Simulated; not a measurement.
# Au2Pt, r2SCAN: a self-consistent calculation at fixed positions

Program: an electronic-structure code (development build), plane waves with its own PAW datasets. The cell is a known structure type with other elements put in, then strained and with its atoms displaced. It was generated, and needn't be a real material.

## Input

Lengths are in Å, energies in eV and positions fractional. Keys for the starting density, mixing and convergence are left out.

```yaml
crystal:
  lattice:
    - [4.096092, 0.007173, -0.046103]
    - [0.007173, 4.182233, -0.084996]
    - [-0.028653, -0.052825, 2.653616]
  atoms:
    - { symbol: Au, position: [0.056097, 0.505221, 0.465978] }
    - { symbol: Au, position: [0.51606, 0.021636, 0.455154] }
    - { symbol: Pt, position: [0.991971, 0.964493, 0.982428] }
kpoints:
  mp_grid: { grid: [5, 4, 7], shift: [0.0, 0.5, 0.5] }
magnetization:
  spin_polarized: false
scf:
  occupations: { method: fermi_dirac }
  lower_state_search: "off"
hamiltonian:
  pseudopotentials: { kind: paw }
  xc: r2scan
basis:
  ecutwfc: 500
```

## Result

- Free energy: -38859.9025 eV per cell, -12953.3008 eV per atom (its zero depends on the PAW datasets)
- Energy extrapolated to zero smearing: -38859.8869 eV per cell
- Valence electrons: 56
- k-points at the start of the run: 70
- Spin: not polarised

Electrons near each atom are the smooth valence density's integral over a sphere (radii in Å: Au 1.40, Pt 1.40). The spheres may overlap, only waves up to 11 Å⁻¹ are summed, and the values aren't ionic charges.

| Atom | Electrons |
|---|---|
| Au 1 | 18.54 |
| Au 2 | 18.58 |
| Pt 3 | 18.14 |

Long-wave Fourier components of the smooth valence density, as its integral over the cell times exp(-iG·r), in electrons:

| h k l | d, Å | Re | Im |
|---|---|---|---|
| 0 1 0 | 4.180 | 13.2 | 1.54 |
| 1 0 0 | 4.095 | 12.7 | -2.84 |
| 1 1 0 | 2.929 | -11.5 | 9.86 |
| 1 -1 0 | 2.921 | -11.8 | 1.37 |
| 0 0 1 | 2.651 | -10.6 | -4.05 |
| 0 1 -1 | 2.281 | 8.36 | 2.28 |
| 1 0 -1 | 2.248 | 8.46 | 0.91 |
| 1 0 1 | 2.204 | 7.39 | 3.82 |
| 0 1 1 | 2.199 | 7.07 | 2.73 |
| 0 2 0 | 2.090 | 21.1 | 0.44 |
| 2 0 0 | 2.048 | 19.5 | -5.56 |
| 1 1 -1 | 2.010 | 18.5 | -6.52 |
| 1 -1 1 | 1.976 | 19.7 | 1.04 |
| 1 -1 -1 | 1.951 | 18.3 | -6.82 |

This state isn't known to be the ground state.
